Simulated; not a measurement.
# HSiGaCa, r2SCAN +U: a self-consistent calculation at fixed positions

Program: an electronic-structure code (development build), plane waves with its own PAW datasets. The cell is strained, with displaced atoms. It was generated, and needn't be a real material.

## Input

Lengths are in Å, energies in eV and positions fractional. Keys for the starting density, mixing and convergence are left out.

```yaml
crystal:
  lattice:
    - [4.120525, 0.008761, -3.0e-06]
    - [-2.052675, 3.567091, 0.000703]
    - [-3.0e-06, 0.000943, 4.785141]
  atoms:
    - { symbol: H, position: [0.720804, 0.317581, 0.939881] }
    - { symbol: Si, position: [0.343468, 0.66578, 0.49623] }
    - { symbol: Ga, position: [0.653339, 0.295379, 0.586897] }
    - { symbol: Ca, position: [0.991306, 0.042995, 0.991488] }
kpoints:
  mp_grid: { grid: [5, 5, 4], shift: [0.0, 0.5, 0.0] }
magnetization:
  spin_polarized: false
scf:
  occupations: { method: fermi_dirac }
  lower_state_search: "off"
hamiltonian:
  pseudopotentials: { kind: paw }
  xc: r2scan
  hubbard:
    projectors: all-electron-ortho-atomic
    sites: [{ species: Ga, l: d, u_eff: 8.18 }]
basis:
  ecutwfc: 500
```

## Result

- Free energy: -6268.2532 eV per cell, -1567.0633 eV per atom (its zero depends on the PAW datasets)
- Energy extrapolated to zero smearing: -6268.2531 eV per cell
- Valence electrons: 28
- k-points at the start of the run: 51
- Spin: not polarised

Electrons near each atom are the smooth valence density's integral over a sphere (radii in Å: H 0.66, Si 1.40, Ga 1.40, Ca 1.40). The spheres may overlap, only waves up to 11 Å⁻¹ are summed, and the values aren't ionic charges.

| Atom | Electrons |
|---|---|
| H 1 | 0.72 |
| Si 2 | 3.40 |
| Ga 3 | 12.37 |
| Ca 4 | 8.44 |

Eigenvalues of the Hubbard occupation matrices (for one spin):

- Ga 3 3d: 1.00 1.00 1.00 1.00 1.00

Long-wave Fourier components of the smooth valence density, as its integral over the cell times exp(-iG·r), in electrons:

| h k l | d, Å | Re | Im |
|---|---|---|---|
| 0 0 1 | 4.785 | -3.56 | 6.40 |
| 1 0 0 | 3.576 | -0.45 | 7.88 |
| 0 1 0 | 3.571 | 2.10 | -10.5 |
| 1 -1 0 | 3.563 | -1.67 | -4.57 |
| 1 0 1 | 2.865 | 5.99 | -6.84 |
| 1 0 -1 | 2.864 | 14.2 | -2.14 |
| 0 1 1 | 2.863 | 12.3 | 3.33 |
| 0 1 -1 | 2.862 | 2.70 | 5.50 |
| 1 -1 -1 | 2.858 | 5.99 | 9.22 |
| 1 -1 1 | 2.857 | 13.3 | 3.58 |
| 0 0 2 | 2.393 | 8.93 | -6.15 |
| 1 1 0 | 2.065 | 10.9 | 1.31 |
| 2 -1 0 | 2.060 | 10.9 | 0.49 |
| 1 -2 0 | 2.058 | 10.0 | -0.90 |

This state isn't known to be the ground state.
